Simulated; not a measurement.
# Ba2IrBrO2, r2SCAN with spin-orbit coupling: a self-consistent calculation at fixed positions

Program: an electronic-structure code (development build), plane waves with its own PAW datasets. The cell is a known structure type with other elements put in, at an estimated volume. It was generated, and needn't be a real material.

## Input

Lengths are in Å, energies in eV and positions fractional. Keys for the starting density, mixing and convergence are left out.

```yaml
crystal:
  lattice:
    - [4.269174, 0.0, 0.0]
    - [-2.134587, 3.697218, 0.0]
    - [-2.134587, 1.232406, 9.778572]
  atoms:
    - { symbol: Ba, position: [0.7475, 0.2525, 0.2425] }
    - { symbol: Ba, position: [0.2525, 0.7475, 0.7575] }
    - { symbol: Ir, position: [0.5, 0.5, 0.5], spin: 1, spin_axis: [0.00399, -0.81822, 0.57489] }
    - { symbol: Br, position: [0.0, 0.0, 0.0] }
    - { symbol: O, position: [0.439, 0.561, 0.317] }
    - { symbol: O, position: [0.561, 0.439, 0.683] }
kpoints:
  mp_grid: { grid: [5, 5, 2], shift: [0.0, 0.0, 0.0] }
magnetization:
  noncollinear: true
  spin_orbit: true
scf:
  occupations: { method: fermi_dirac }
hamiltonian:
  pseudopotentials: { kind: paw_fr }
  xc: r2scan
basis:
  ecutwfc: 500
```

## Result

- Free energy: -27758.7575 eV per cell, -4626.4596 eV per atom (its zero depends on the PAW datasets)
- Energy extrapolated to zero smearing: -27758.7568 eV per cell
- Valence electrons: 56
- k-points at the start of the run: 26
- Spin: spinor wavefunctions
- Total spin moment of the cell: about (0.0, -1.6, 1.1) μB

Electrons near each atom are the smooth valence density's integral over a sphere (radii in Å: Ba 1.40, Ir 1.40, Br 1.40, O 0.95). The spheres may overlap, only waves up to 11 Å⁻¹ are summed, and the values aren't ionic charges. The spin moments are the program's own, under a smooth weight round each atom that overlaps its neighbours', so an atom can show some of a neighbour's spin and they needn't add up to the total.

| Atom | Electrons | Spin moment (x, y, z), μB |
|---|---|---|
| Ba 1 | 7.40 | 0.00, -0.01, 0.01 |
| Ba 2 | 7.40 | 0.00, -0.01, 0.01 |
| Ir 3 | 16.62 | 0.01, -0.94, 0.62 |
| Br 4 | 6.15 | 0.00, 0.00, 0.00 |
| O 5 | 5.84 | 0.00, -0.33, 0.22 |
| O 6 | 5.84 | 0.00, -0.33, 0.22 |

Long-wave Fourier components of the smooth valence density, as its integral over the cell times exp(-iG·r), in electrons:

| h k l | d, Å | Re | Im |
|---|---|---|---|
| 0 0 1 | 9.779 | -13.7 | 0.00 |
| 0 0 2 | 4.889 | -0.89 | 0.00 |
| 0 1 0 | 3.668 | -17.2 | 0.00 |
| 1 0 0 | 3.668 | -17.2 | 0.00 |
| 1 -1 -1 | 3.668 | -17.2 | 0.00 |
| 0 1 1 | 3.585 | 13.3 | 0.00 |
| 1 0 -1 | 3.585 | 13.3 | 0.00 |
| 1 -1 0 | 3.585 | 13.3 | 0.00 |
| 0 1 -1 | 3.301 | 22.5 | 0.00 |
| 1 0 1 | 3.301 | 22.5 | 0.00 |
| 1 -1 -2 | 3.301 | 22.5 | 0.00 |
| 0 0 3 | 3.260 | 0.21 | 0.00 |
| 0 1 2 | 3.128 | -4.44 | 0.00 |
| 1 0 -2 | 3.128 | -4.44 | 0.00 |

This state isn't known to be the ground state.
